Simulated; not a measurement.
# La2As4Pt2, PBE with spin-orbit coupling: a self-consistent calculation at fixed positions

Program: an electronic-structure code (development build), plane waves with its own PAW datasets. The cell is a known structure type with other elements put in, then strained and with its atoms displaced. It was generated, and needn't be a real material.

## Input

Lengths are in Å, energies in eV and positions fractional. Keys for the starting density, mixing and convergence are left out.

```yaml
crystal:
  lattice:
    - [3.974524, 0.194063, 0.213653]
    - [0.194063, 4.08218, 0.056357]
    - [0.542061, 0.142983, 10.488582]
  atoms:
    - { symbol: La, position: [0.221185, 0.336415, 0.243529] }
    - { symbol: La, position: [0.744534, 0.778108, 0.755726] }
    - { symbol: As, position: [0.77644, 0.281375, 0.975072] }
    - { symbol: As, position: [0.211876, 0.6927, 0.008354] }
    - { symbol: As, position: [0.720191, 0.726656, 0.363098] }
    - { symbol: As, position: [0.244435, 0.191903, 0.660438] }
    - { symbol: Pt, position: [0.694613, 0.327272, 0.489866] }
    - { symbol: Pt, position: [0.290127, 0.75322, 0.502971] }
kpoints:
  mp_grid: { grid: [5, 5, 2], shift: [0.0, 0.5, 0.0] }
magnetization:
  noncollinear: true
  spin_orbit: true
scf:
  occupations: { method: fermi_dirac, width: 0.1426 }
hamiltonian:
  pseudopotentials: { kind: paw_fr }
  xc: pbe
basis:
  ecutwfc: 420
```

## Result

- Free energy: -57052.9441 eV per cell, -7131.6180 eV per atom (its zero depends on the PAW datasets)
- Energy extrapolated to zero smearing: -57052.8315 eV per cell
- Valence electrons: 118
- k-points at the start of the run: 26
- Spin: spinor wavefunctions, with every site's spin moment under 0.01 μB

Electrons near each atom are the smooth valence density's integral over a sphere (radii in Å: La 1.40, As 1.40, Pt 1.40). The spheres may overlap, only waves up to 11 Å⁻¹ are summed, and the values aren't ionic charges.

| Atom | Electrons |
|---|---|
| La 1 | 8.34 |
| La 2 | 8.35 |
| As 3 | 13.99 |
| As 4 | 14.02 |
| As 5 | 15.36 |
| As 6 | 14.44 |
| Pt 7 | 17.69 |
| Pt 8 | 17.64 |

Long-wave Fourier components of the smooth valence density, as its integral over the cell times exp(-iG·r), in electrons:

| h k l | d, Å | Re | Im |
|---|---|---|---|
| 0 0 1 | 10.443 | -22.0 | 2.01 |
| 0 0 2 | 5.221 | 32.5 | 5.03 |
| 0 1 0 | 4.067 | -12.2 | 2.49 |
| 1 0 0 | 3.945 | -3.99 | -0.31 |
| 1 0 1 | 3.823 | 19.3 | 0.31 |
| 0 1 1 | 3.816 | 7.08 | 5.45 |
| 0 1 -1 | 3.765 | -10.4 | -12.5 |
| 1 0 -1 | 3.571 | 6.86 | -1.88 |
| 0 0 3 | 3.481 | 15.5 | -3.14 |
| 1 0 2 | 3.317 | -30.3 | -0.28 |
| 0 1 2 | 3.240 | -24.5 | -2.19 |
| 0 1 -2 | 3.178 | 3.09 | 9.03 |
| 1 0 -2 | 3.002 | 22.2 | 4.41 |
| 1 1 0 | 2.975 | 12.4 | -7.57 |

This state isn't known to be the ground state.
